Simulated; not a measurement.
# Sc3OsC4, PBE: a self-consistent calculation at fixed positions

Program: an electronic-structure code (development build), plane waves with its own PAW datasets. The cell is strained, with displaced atoms. It was generated, and needn't be a real material.

## Input

Lengths are in Å, energies in eV and positions fractional. Keys for the starting density, mixing and convergence are left out.

```yaml
crystal:
  lattice:
    - [0.035696, 4.452327, 0.069218]
    - [3.322257, 0.026513, 0.030218]
    - [1.622861, 2.143947, -6.225596]
  atoms:
    - { symbol: Sc, position: [0.491827, 0.974269, 0.025871] }
    - { symbol: Sc, position: [0.207002, 0.185581, 0.614938] }
    - { symbol: Sc, position: [0.81953, 0.791342, 0.387875] }
    - { symbol: Os, position: [0.988748, 0.47401, 0.0019] }
    - { symbol: C, position: [0.529644, 0.333273, 0.264126] }
    - { symbol: C, position: [0.203689, 0.371323, 0.266013] }
    - { symbol: C, position: [0.478784, 0.630097, 0.752374] }
    - { symbol: C, position: [0.787378, 0.59852, 0.760537] }
kpoints:
  mp_grid: { grid: [4, 6, 3], shift: [0.0, 0.0, 0.0] }
magnetization:
  spin_polarized: false
scf:
  occupations: { method: tetrahedron }
  lower_state_search: "off"
hamiltonian:
  pseudopotentials: { kind: paw }
  xc: pbe
basis:
  ecutwfc: 420
```

## Result

- Free energy: -18798.9290 eV per cell, -2349.8661 eV per atom (its zero depends on the PAW datasets)
- Valence electrons: 65
- k-points at the start of the run: 38
- Spin: not polarised

Electrons near each atom are the smooth valence density's integral over a sphere (radii in Å: Sc 1.40, Os 1.40, C 1.06). The spheres may overlap, only waves up to 11 Å⁻¹ are summed, and the values aren't ionic charges.

| Atom | Electrons |
|---|---|
| Sc 1 | 10.07 |
| Sc 2 | 9.85 |
| Sc 3 | 9.89 |
| Os 4 | 15.14 |
| C 5 | 4.15 |
| C 6 | 4.16 |
| C 7 | 4.17 |
| C 8 | 4.25 |

Long-wave Fourier components of the smooth valence density, as its integral over the cell times exp(-iG·r), in electrons:

| h k l | d, Å | Re | Im |
|---|---|---|---|
| 0 0 1 | 6.272 | 8.57 | -1.58 |
| 1 0 0 | 4.235 | 4.95 | 0.16 |
| 1 0 1 | 4.154 | 4.79 | 1.29 |
| 0 1 0 | 3.225 | -5.34 | -0.87 |
| 0 1 1 | 3.197 | -4.98 | -1.45 |
| 0 0 2 | 3.136 | 7.94 | -1.03 |
| 1 0 -1 | 3.095 | -4.44 | 0.76 |
| 1 0 2 | 3.002 | -4.72 | 2.89 |
| 1 1 1 | 2.682 | 3.24 | -2.09 |
| 1 -1 0 | 2.642 | 1.37 | -0.80 |
| 0 1 -1 | 2.623 | -5.92 | 0.71 |
| 0 1 2 | 2.579 | -6.08 | -2.71 |
| 1 1 0 | 2.496 | -21.1 | -2.88 |
| 1 -1 -1 | 2.439 | -20.0 | 1.06 |

This state isn't known to be the ground state.
